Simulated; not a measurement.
# EuSi2Al2, PBE: a self-consistent calculation at fixed positions

Program: an electronic-structure code (development build), plane waves with its own PAW datasets. The cell is a known structure type with other elements put in, then strained and with its atoms displaced. It was generated, and needn't be a real material.

## Input

Lengths are in Å, energies in eV and positions fractional. Keys for the starting density, mixing and convergence are left out.

```yaml
crystal:
  lattice:
    - [2.255681, 3.814214, -0.045283]
    - [-2.021227, 3.678852, -0.029649]
    - [-0.027157, -0.075148, 7.046256]
  atoms:
    - { symbol: Eu, position: [0.045528, 0.014108, 0.014951] }
    - { symbol: Si, position: [0.362856, 0.342527, 0.296552] }
    - { symbol: Si, position: [0.660475, 0.710126, 0.737005] }
    - { symbol: Al, position: [0.311073, 0.355416, 0.640147] }
    - { symbol: Al, position: [0.677956, 0.669577, 0.366102] }
kpoints:
  mp_grid: { grid: [5, 5, 3], shift: [0.5, 0.5, 0.0] }
magnetization:
  spin_polarized: false
scf:
  occupations: { method: fermi_dirac }
  lower_state_search: "off"
hamiltonian:
  pseudopotentials: { kind: paw }
  xc: pbe
basis:
  ecutwfc: 420
```

## Result

- Free energy: -11107.9730 eV per cell, -2221.5946 eV per atom (its zero depends on the PAW datasets)
- Energy extrapolated to zero smearing: -11107.5226 eV per cell
- Valence electrons: 31
- k-points at the start of the run: 38
- Spin: not polarised

Electrons near each atom are the smooth valence density's integral over a sphere (radii in Å: Eu 1.40, Si 1.40, Al 1.40). The spheres may overlap, only waves up to 11 Å⁻¹ are summed, and the values aren't ionic charges.

| Atom | Electrons |
|---|---|
| Eu 1 | 14.70 |
| Si 2 | 3.46 |
| Si 3 | 3.36 |
| Al 4 | 2.12 |
| Al 5 | 2.11 |

Long-wave Fourier components of the smooth valence density, as its integral over the cell times exp(-iG·r), in electrons:

| h k l | d, Å | Re | Im |
|---|---|---|---|
| 0 0 1 | 7.045 | 10.8 | -1.21 |
| 1 0 0 | 3.813 | 7.96 | -3.14 |
| 1 1 0 | 3.740 | 7.74 | -3.69 |
| 0 1 0 | 3.612 | 8.71 | -0.68 |
| 0 0 2 | 3.522 | 7.49 | -1.40 |
| 1 0 -1 | 3.377 | 12.5 | -1.97 |
| 1 1 -1 | 3.332 | 9.29 | -2.68 |
| 1 0 1 | 3.331 | 9.15 | -3.52 |
| 1 1 1 | 3.276 | 11.3 | -5.57 |
| 0 1 -1 | 3.220 | 12.4 | -0.08 |
| 0 1 1 | 3.209 | 9.11 | -1.35 |
| 1 0 -2 | 2.609 | 9.06 | -0.69 |
| 1 1 -2 | 2.591 | 8.93 | -1.58 |
| 1 0 2 | 2.567 | 8.08 | -4.08 |

This state isn't known to be the ground state.
